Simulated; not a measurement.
# Sc8Zn4Si4, a composed functional: a self-consistent calculation at fixed positions

Program: an electronic-structure code (development build), plane waves with its own PAW datasets. The cell is a known structure type with other elements put in, then strained and with its atoms displaced. It was generated, and needn't be a real material.

## Input

Lengths are in Å, energies in eV and positions fractional. Keys for the starting density, mixing and convergence are left out.

```yaml
crystal:
  lattice:
    - [4.755781, 0.018938, -0.015807]
    - [-2.36149, 4.004612, 0.098697]
    - [-0.061217, 0.406026, 17.207196]
  atoms:
    - { symbol: Sc, position: [0.346613, 0.644545, 0.044112] }
    - { symbol: Sc, position: [0.66176, 0.31725, 0.95874] }
    - { symbol: Zn, position: [0.985808, 0.000636, 0.386458] }
    - { symbol: Zn, position: [0.990149, 0.003112, 0.614465] }
    - { symbol: Sc, position: [0.322481, 0.655435, 0.543027] }
    - { symbol: Sc, position: [0.666914, 0.323625, 0.459725] }
    - { symbol: Zn, position: [0.997764, 0.002169, 0.133696] }
    - { symbol: Zn, position: [0.989761, 0.998175, 0.864016] }
    - { symbol: Si, position: [0.349765, 0.670529, 0.874119] }
    - { symbol: Si, position: [0.665189, 0.334436, 0.123177] }
    - { symbol: Sc, position: [0.35113, 0.672732, 0.708268] }
    - { symbol: Sc, position: [0.668821, 0.325622, 0.296356] }
    - { symbol: Sc, position: [0.323858, 0.665285, 0.209116] }
    - { symbol: Sc, position: [0.652802, 0.336887, 0.791221] }
    - { symbol: Si, position: [0.335266, 0.647871, 0.377443] }
    - { symbol: Si, position: [0.664736, 0.340525, 0.626827] }
kpoints:
  mp_grid: { grid: [5, 5, 1], shift: [0.0, 0.5, 0.0] }
magnetization:
  spin_polarized: false
scf:
  occupations: { method: fermi_dirac, width: 0.0435 }
  lower_state_search: "off"
hamiltonian:
  pseudopotentials: { kind: paw }
  xc:
    exchange: { pbe: { weight: 1.0, kappa: 0.473, mu: 0.2056 } }
    correlation: pbe
basis:
  ecutwfc: 420
```

## Result

- Free energy: -32768.1187 eV per cell, -2048.0074 eV per atom (its zero depends on the PAW datasets)
- Energy extrapolated to zero smearing: -32768.0608 eV per cell
- Valence electrons: 152
- k-points at the start of the run: 13
- Spin: not polarised

Electrons near each atom are the smooth valence density's integral over a sphere (radii in Å: Sc 1.40, Zn 1.40, Si 1.40). The spheres may overlap, only waves up to 11 Å⁻¹ are summed, and the values aren't ionic charges.

| Atom | Electrons |
|---|---|
| Sc 1 | 9.57 |
| Sc 2 | 9.54 |
| Zn 3 | 11.21 |
| Zn 4 | 11.20 |
| Sc 5 | 9.60 |
| Sc 6 | 9.59 |
| Zn 7 | 11.21 |
| Zn 8 | 11.20 |
| Si 9 | 3.23 |
| Si 10 | 3.23 |
| Sc 11 | 9.57 |
| Sc 12 | 9.55 |
| Sc 13 | 9.56 |
| Sc 14 | 9.59 |
| Si 15 | 3.25 |
| Si 16 | 3.26 |

Long-wave Fourier components of the smooth valence density, as its integral over the cell times exp(-iG·r), in electrons:

| h k l | d, Å | Re | Im |
|---|---|---|---|
| 0 0 1 | 17.193 | -2.60 | 0.36 |
| 0 0 2 | 8.597 | 0.50 | -0.14 |
| 0 0 3 | 5.731 | -5.53 | -1.33 |
| 0 0 4 | 4.298 | -16.0 | -1.27 |
| 1 0 0 | 4.106 | 1.94 | 2.28 |
| 1 -1 0 | 4.076 | 5.20 | 3.80 |
| 0 1 0 | 4.011 | 3.54 | -1.77 |
| 1 0 1 | 4.009 | -3.28 | -2.08 |
| 1 -1 -1 | 3.993 | -0.55 | -1.83 |
| 1 0 -1 | 3.978 | -2.26 | 1.10 |
| 0 1 1 | 3.946 | -2.25 | 0.20 |
| 1 -1 1 | 3.940 | 0.32 | 1.31 |
| 0 1 -1 | 3.866 | -1.21 | -0.26 |
| 1 0 2 | 3.730 | -19.8 | 0.22 |

This state isn't known to be the ground state.
